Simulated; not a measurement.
# TiRb2Cl6, r2SCAN: a self-consistent calculation at fixed positions

Program: an electronic-structure code (development build), plane waves with its own PAW datasets. The cell matches entry 1010193 of the Crystallography Open Database, at 1.008 times its volume per atom.

## Input

Lengths are in Å, energies in eV and positions fractional. Keys for the starting density, mixing and convergence are left out.

```yaml
crystal:
  lattice:
    - [0.0, 4.974124, 4.974124]
    - [4.974124, 0.0, 4.974124]
    - [4.974124, 4.974124, 0.0]
  atoms:
    - { symbol: Ti, position: [0.0, 0.0, 0.0] }
    - { symbol: Rb, position: [0.25, 0.25, 0.25] }
    - { symbol: Rb, position: [0.75, 0.75, 0.75] }
    - { symbol: Cl, position: [0.765, 0.235, 0.235] }
    - { symbol: Cl, position: [0.235, 0.765, 0.235] }
    - { symbol: Cl, position: [0.235, 0.765, 0.765] }
    - { symbol: Cl, position: [0.765, 0.235, 0.765] }
    - { symbol: Cl, position: [0.235, 0.235, 0.765] }
    - { symbol: Cl, position: [0.765, 0.765, 0.235] }
kpoints:
  mp_grid: { grid: [3, 3, 3], shift: [0.0, 0.0, 0.0] }
magnetization:
  spin_polarized: false
scf:
  occupations: { method: cold, width: 0.0975 }
  lower_state_search: "off"
hamiltonian:
  pseudopotentials: { kind: paw }
  xc: r2scan
basis:
  ecutwfc: 500
```

## Result

- Free energy: -15580.5410 eV per cell, -1731.1712 eV per atom (its zero depends on the PAW datasets)
- Energy extrapolated to zero smearing: -15580.5410 eV per cell
- Valence electrons: 72
- k-points at the start of the run: 4
- Spin: not polarised

Electrons near each atom are the smooth valence density's integral over a sphere (radii in Å: Ti 1.40, Rb 1.40, Cl 1.28). The spheres may overlap, only waves up to 11 Å⁻¹ are summed, and the values aren't ionic charges.

| Atom | Electrons |
|---|---|
| Ti 1 | 11.05 |
| Rb 2 | 7.44 |
| Rb 3 | 7.44 |
| Cl 4 | 6.25 |
| Cl 5 | 6.25 |
| Cl 6 | 6.25 |
| Cl 7 | 6.25 |
| Cl 8 | 6.25 |
| Cl 9 | 6.25 |

Long-wave Fourier components of the smooth valence density, as its integral over the cell times exp(-iG·r), in electrons:

| h k l | d, Å | Re | Im |
|---|---|---|---|
| 0 0 1 | 5.744 | 13.3 | 0.00 |
| 0 1 0 | 5.744 | 13.3 | 0.00 |
| 1 0 0 | 5.744 | 13.3 | 0.00 |
| 1 1 1 | 5.744 | 13.3 | 0.00 |
| 0 1 1 | 4.974 | 7.78 | 0.00 |
| 1 0 1 | 4.974 | 7.78 | 0.00 |
| 1 1 0 | 4.974 | 7.78 | 0.00 |
| 0 1 -1 | 3.517 | 9.61 | 0.00 |
| 1 0 -1 | 3.517 | 9.61 | 0.00 |
| 1 1 2 | 3.517 | 9.61 | 0.00 |
| 1 2 1 | 3.517 | 9.61 | 0.00 |
| 1 -1 0 | 3.517 | 9.61 | 0.00 |
| 2 1 1 | 3.517 | 9.61 | 0.00 |
| 0 1 2 | 2.999 | 6.42 | 0.00 |

This state isn't known to be the ground state.
